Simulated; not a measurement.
# PSb, PBE: a self-consistent calculation at fixed positions

Program: an electronic-structure code (development build), plane waves with its own PAW datasets. The cell is a known structure type with other elements put in, then strained and with its atoms displaced. It was generated, and needn't be a real material.

## Input

Lengths are in Å, energies in eV and positions fractional. Keys for the starting density, mixing and convergence are left out.

```yaml
crystal:
  lattice:
    - [1.934552, 3.480482, 0.141587]
    - [-1.899321, 3.460141, 0.094685]
    - [0.030344, -2.19113, 3.390595]
  atoms:
    - { symbol: P, position: [0.128423, 0.960084, 0.063954] }
    - { symbol: Sb, position: [0.470867, 0.459979, 0.587082] }
kpoints:
  mp_grid: { grid: [6, 6, 5], shift: [0.5, 0.5, 0.5] }
magnetization:
  spin_polarized: false
scf:
  occupations: { method: fermi_dirac }
  lower_state_search: "off"
hamiltonian:
  pseudopotentials: { kind: paw }
  xc: pbe
basis:
  ecutwfc: 420
```

## Result

- Free energy: -7239.4393 eV per cell, -3619.7196 eV per atom (its zero depends on the PAW datasets)
- Energy extrapolated to zero smearing: -7239.4320 eV per cell
- Valence electrons: 20
- k-points at the start of the run: 90
- Spin: not polarised

Electrons near each atom are the smooth valence density's integral over a sphere (radii in Å: P 1.39, Sb 1.40). The spheres may overlap, only waves up to 11 Å⁻¹ are summed, and the values aren't ionic charges.

| Atom | Electrons |
|---|---|
| P 1 | 4.56 |
| Sb 2 | 13.15 |

Long-wave Fourier components of the smooth valence density, as its integral over the cell times exp(-iG·r), in electrons:

| h k l | d, Å | Re | Im |
|---|---|---|---|
| 0 0 1 | 3.462 | -6.26 | 4.21 |
| 1 0 0 | 3.255 | -7.81 | -3.17 |
| 1 1 -1 | 3.220 | -3.22 | -8.03 |
| 0 1 0 | 3.192 | -7.04 | -1.81 |
| 1 1 0 | 2.978 | 9.50 | 2.75 |
| 0 1 -1 | 2.794 | 7.01 | 6.87 |
| 1 0 -1 | 2.757 | 7.47 | 4.85 |
| 1 0 1 | 2.113 | 6.04 | -2.68 |
| 0 1 1 | 2.063 | 6.20 | -1.80 |
| 1 1 -2 | 2.012 | 0.54 | 5.94 |
| 2 1 -1 | 1.986 | 2.41 | 5.11 |
| 1 2 -1 | 1.970 | 2.17 | 5.47 |
| 1 -1 0 | 1.917 | 5.60 | -0.53 |
| 1 1 1 | 1.839 | -5.13 | 0.62 |

This state isn't known to be the ground state.
